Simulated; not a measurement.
# H12Fe2Mg3Cs, a composed functional: a self-consistent calculation at fixed positions

Program: an electronic-structure code (development build), plane waves with its own PAW datasets. The cell is a crystal's, with a point defect. It was generated, and needn't be a real material.

## Input

Lengths are in Å, energies in eV and positions fractional. Keys for the starting density, mixing and convergence are left out.

```yaml
crystal:
  lattice:
    - [-3.353375, 6.685161, 3.340902]
    - [3.343139, -0.002436, 3.335538]
    - [3.35685, 3.352391, -0.016146]
  atoms:
    - { symbol: H, position: [0.379858, 0.669445, 0.161336] }
    - { symbol: H, position: [0.850061, 0.156687, 0.208322] }
    - { symbol: H, position: [0.112226, 0.900281, 0.221122] }
    - { symbol: H, position: [0.596723, 0.352964, 0.280072] }
    - { symbol: H, position: [0.125418, 0.868505, 0.785044] }
    - { symbol: H, position: [0.605266, 0.342226, 0.812587] }
    - { symbol: H, position: [0.378737, 0.659069, 0.758656] }
    - { symbol: H, position: [0.876803, 0.157067, 0.727891] }
    - { symbol: H, position: [0.130676, 0.318077, 0.78287] }
    - { symbol: H, position: [0.625143, 0.885032, 0.757319] }
    - { symbol: H, position: [0.35114, 0.097566, 0.290877] }
    - { symbol: H, position: [0.883972, 0.66459, 0.253649] }
    - { symbol: Fe, position: [0.006949, 0.973994, 0.001962], spin: -1.0 }
    - { symbol: Fe, position: [0.5292, 0.495574, 0.025923], spin: 3.87 }
    - { symbol: Mg, position: [0.115749, 0.375282, 0.238444] }
    - { symbol: Mg, position: [0.60808, 0.899868, 0.266537] }
    - { symbol: Cs, position: [0.368627, 0.111643, 0.823613] }
    - { symbol: Mg, position: [0.86466, 0.588134, 0.758652] }
kpoints:
  mp_grid: { grid: [3, 5, 5], shift: [0.0, 0.0, 0.5] }
magnetization:
  spin_polarized: true
scf:
  occupations: { method: cold, width: 0.0494 }
  lower_state_search: "off"
hamiltonian:
  pseudopotentials: { kind: paw }
  xc: { exchange: rpw86, correlation: pbe }
total_charge: 1
basis:
  ecutwfc: 420
```

## Result

- Free energy: -20732.6714 eV per cell, -1151.8151 eV per atom (its zero depends on the PAW datasets)
- Valence electrons: 82
- Spin: collinear
- Total spin moment of the cell: about -2.0 μB

Electrons near each atom are the smooth valence density's integral over a sphere (radii in Å: H 0.66, Fe 1.40, Mg 1.40, Cs 1.40). The spheres may overlap, only waves up to 11 Å⁻¹ are summed, and the values aren't ionic charges. The spin moments are the program's own, from other spheres that don't overlap.

| Atom | Electrons | Spin moment, μB |
|---|---|---|
| H 1 | 0.72 | -0.02 |
| H 2 | 0.63 | 0.00 |
| H 3 | 0.78 | -0.01 |
| H 4 | 0.86 | 0.00 |
| H 5 | 0.74 | 0.00 |
| H 6 | 0.75 | 0.00 |
| H 7 | 0.65 | -0.02 |
| H 8 | 0.64 | 0.00 |
| H 9 | 0.71 | -0.01 |
| H 10 | 0.68 | 0.01 |
| H 11 | 0.64 | -0.01 |
| H 12 | 0.75 | 0.00 |
| Fe 13 | 16.73 | -0.58 |
| Fe 14 | 16.60 | -0.59 |
| Mg 15 | 8.77 | 0.00 |
| Mg 16 | 8.86 | 0.00 |
| Cs 17 | 7.00 | -0.06 |
| Mg 18 | 8.80 | 0.00 |

Long-wave Fourier components of the smooth valence density, as its integral over the cell times exp(-iG·r), in electrons:

| h k l | d, Å | Re | Im |
|---|---|---|---|
| 1 0 0 | 7.731 | 0.78 | 3.01 |
| 1 0 1 | 4.047 | -2.24 | 3.75 |
| 0 1 1 | 4.037 | -2.12 | -2.19 |
| 0 1 0 | 4.033 | -1.61 | 1.72 |
| 0 0 1 | 3.882 | 29.0 | -5.82 |
| 2 0 0 | 3.865 | 26.5 | -8.86 |
| 1 -1 0 | 3.861 | 21.0 | -2.43 |
| 1 1 1 | 3.857 | 27.0 | 0.91 |
| 1 -1 -1 | 3.353 | 2.13 | -5.71 |
| 2 0 1 | 3.348 | -0.01 | -9.15 |
| 1 1 0 | 3.345 | 1.56 | -3.45 |
| 1 0 -1 | 3.084 | 3.68 | -4.73 |
| 2 -1 0 | 3.070 | 4.48 | -3.15 |
| 2 1 1 | 3.064 | 5.41 | 7.03 |

This state isn't known to be the ground state.
